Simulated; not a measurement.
# In5IrYb, PBE: a self-consistent calculation at fixed positions

Program: an electronic-structure code (development build), plane waves with its own PAW datasets. The cell is strained, with displaced atoms. It was generated, and needn't be a real material.

## Input

Lengths are in Å, energies in eV and positions fractional. Keys for the starting density, mixing and convergence are left out.

```yaml
crystal:
  lattice:
    - [4.65564, 0.000185, 0.001957]
    - [0.000185, 4.639805, 0.000403]
    - [0.003135, 0.000646, 7.444938]
  atoms:
    - { symbol: In, position: [0.50925, 0.513575, 0.002026] }
    - { symbol: Ir, position: [0.997291, 0.011003, 0.499587] }
    - { symbol: In, position: [0.47451, 0.021052, 0.299263] }
    - { symbol: In, position: [0.039953, 0.505124, 0.30203] }
    - { symbol: In, position: [0.471873, 0.013342, 0.685882] }
    - { symbol: In, position: [0.009171, 0.482706, 0.704158] }
    - { symbol: Yb, position: [0.988557, 0.017883, 0.995001] }
kpoints:
  mp_grid: { grid: [4, 4, 3], shift: [0.5, 0.5, 0.5] }
magnetization:
  spin_polarized: true
scf:
  occupations: { method: gaussian, width: 0.0271 }
hamiltonian:
  pseudopotentials: { kind: paw }
  xc: pbe
basis:
  ecutwfc: 420
```

## Result

- Free energy: -53721.5028 eV per cell, -7674.5004 eV per atom (its zero depends on the PAW datasets)
- Energy extrapolated to zero smearing: -53721.5016 eV per cell
- Valence electrons: 106
- k-points at the start of the run: 24
- Spin: collinear, with every site's spin moment under 0.01 μB

Electrons near each atom are the smooth valence density's integral over a sphere (radii in Å: In 1.40, Ir 1.40, Yb 1.40). The spheres may overlap, only waves up to 11 Å⁻¹ are summed, and the values aren't ionic charges.

| Atom | Electrons |
|---|---|
| In 1 | 11.50 |
| Ir 2 | 16.07 |
| In 3 | 11.57 |
| In 4 | 11.55 |
| In 5 | 11.58 |
| In 6 | 11.56 |
| Yb 7 | 22.08 |

Long-wave Fourier components of the smooth valence density, as the integral over the cell of the density times exp(-iG·r), in electrons:

| h k l | d, Å | Re | Im |
|---|---|---|---|
| 0 0 1 | 7.445 | 3.17 | 0.27 |
| 1 0 0 | 4.656 | 23.4 | -4.18 |
| 0 1 0 | 4.640 | 23.3 | -5.25 |
| 1 0 1 | 3.949 | -3.71 | 5.02 |
| 1 0 -1 | 3.946 | -0.51 | 2.27 |
| 0 1 1 | 3.938 | -2.93 | 0.75 |
| 0 1 -1 | 3.937 | -4.66 | 0.03 |
| 0 0 2 | 3.723 | 11.3 | 0.31 |
| 1 1 0 | 3.287 | 3.89 | -1.59 |
| 1 -1 0 | 3.286 | 4.22 | 2.98 |
| 1 1 1 | 3.007 | 26.4 | -1.11 |
| 1 -1 1 | 3.007 | 23.2 | 3.32 |
| 1 -1 -1 | 3.006 | 23.3 | 2.52 |
| 1 1 -1 | 3.006 | 20.8 | -1.72 |

This state isn't known to be the ground state.
